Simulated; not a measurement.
# Eu2O2, r2SCAN +U with spin-orbit coupling: a self-consistent calculation at fixed positions

Program: an electronic-structure code (development build), plane waves with its own PAW datasets. The cell is strained, with displaced atoms. It was generated, and needn't be a real material.

## Input

Lengths are in Å, energies in eV and positions fractional. Keys for the starting density, mixing and convergence are left out.

```yaml
crystal:
  lattice:
    - [-2.590862, -0.049543, 2.534286]
    - [2.590868, 0.083487, 2.534291]
    - [0.13303, 5.177686, 0.033944]
  atoms:
    - { symbol: Eu, position: [0.077064, 0.976903, 0.987585], spin: 7, spin_axis: [0.02568, 0.99965, 0.00655] }
    - { symbol: Eu, position: [0.536495, 0.542029, 0.479932], spin: 7, spin_axis: [0.02568, 0.99965, 0.00655] }
    - { symbol: O, position: [0.01399, 0.976665, 0.488602] }
    - { symbol: O, position: [0.521489, 0.524314, 0.970593] }
kpoints:
  mp_grid: { grid: [5, 5, 4], shift: [0.5, 0.5, 0.5] }
magnetization:
  noncollinear: true
  spin_orbit: true
scf:
  occupations: { method: fermi_dirac }
hamiltonian:
  pseudopotentials: { kind: paw_fr }
  xc: r2scan
  hubbard:
    projectors: all-electron-ortho-atomic
    sites: [{ species: Eu, l: f, u_eff: 4.36 }]
basis:
  ecutwfc: 500
```

## Result

- Free energy: -18667.2309 eV per cell, -4666.8077 eV per atom (its zero depends on the PAW datasets)
- Energy extrapolated to zero smearing: -18667.2283 eV per cell
- Valence electrons: 46
- k-points at the start of the run: 100
- Spin: spinor wavefunctions
- Total spin moment of the cell: about (0.4, 13.9, 0.1) μB

Electrons near each atom are the smooth valence density's integral over a sphere (radii in Å: Eu 1.40, O 0.95). The spheres may overlap, only waves up to 11 Å⁻¹ are summed, and the values aren't ionic charges. The spin moments are the program's own, under a smooth weight round each atom that overlaps its neighbours', so an atom can show some of a neighbour's spin and they needn't add up to the total.

| Atom | Electrons | Spin moment (x, y, z), μB |
|---|---|---|
| Eu 1 | 14.96 | 0.17, 6.54, 0.04 |
| Eu 2 | 14.97 | 0.17, 6.53, 0.04 |
| O 3 | 5.67 | 0.00, 0.04, 0.00 |
| O 4 | 5.67 | 0.00, 0.04, 0.00 |

Eigenvalues of the Hubbard occupation matrices (spin and orbital together):

- Eu 1 4f: 0.00 0.00 0.00 0.00 0.01 0.01 0.01 0.98 0.99 0.99 0.99 0.99 0.99 0.99
- Eu 2 4f: 0.00 0.00 0.00 0.00 0.01 0.01 0.01 0.98 0.99 0.99 0.99 0.99 0.99 0.99

Long-wave Fourier components of the smooth valence density, as the integral over the cell of the density times exp(-iG·r), in electrons:

| h k l | d, Å | Re | Im |
|---|---|---|---|
| 0 0 1 | 5.172 | -0.01 | -0.02 |
| 1 0 0 | 3.622 | -0.98 | -2.47 |
| 0 1 0 | 3.621 | 0.27 | 6.12 |
| 0 1 1 | 3.031 | 10.4 | -0.32 |
| 1 0 -1 | 3.005 | 8.67 | -6.49 |
| 1 0 1 | 2.931 | 9.43 | -4.94 |
| 0 1 -1 | 2.905 | 9.71 | -1.85 |
| 1 -1 0 | 2.588 | 23.6 | -5.61 |
| 0 0 2 | 2.586 | 24.7 | 5.55 |
| 1 1 0 | 2.534 | 23.2 | -7.63 |
| 1 -1 -1 | 2.364 | -1.68 | -3.75 |
| 1 1 1 | 2.288 | 0.25 | -0.15 |
| 1 -1 1 | 2.268 | -1.02 | -3.70 |
| 1 1 -1 | 2.264 | 0.35 | -0.30 |

This state isn't known to be the ground state.
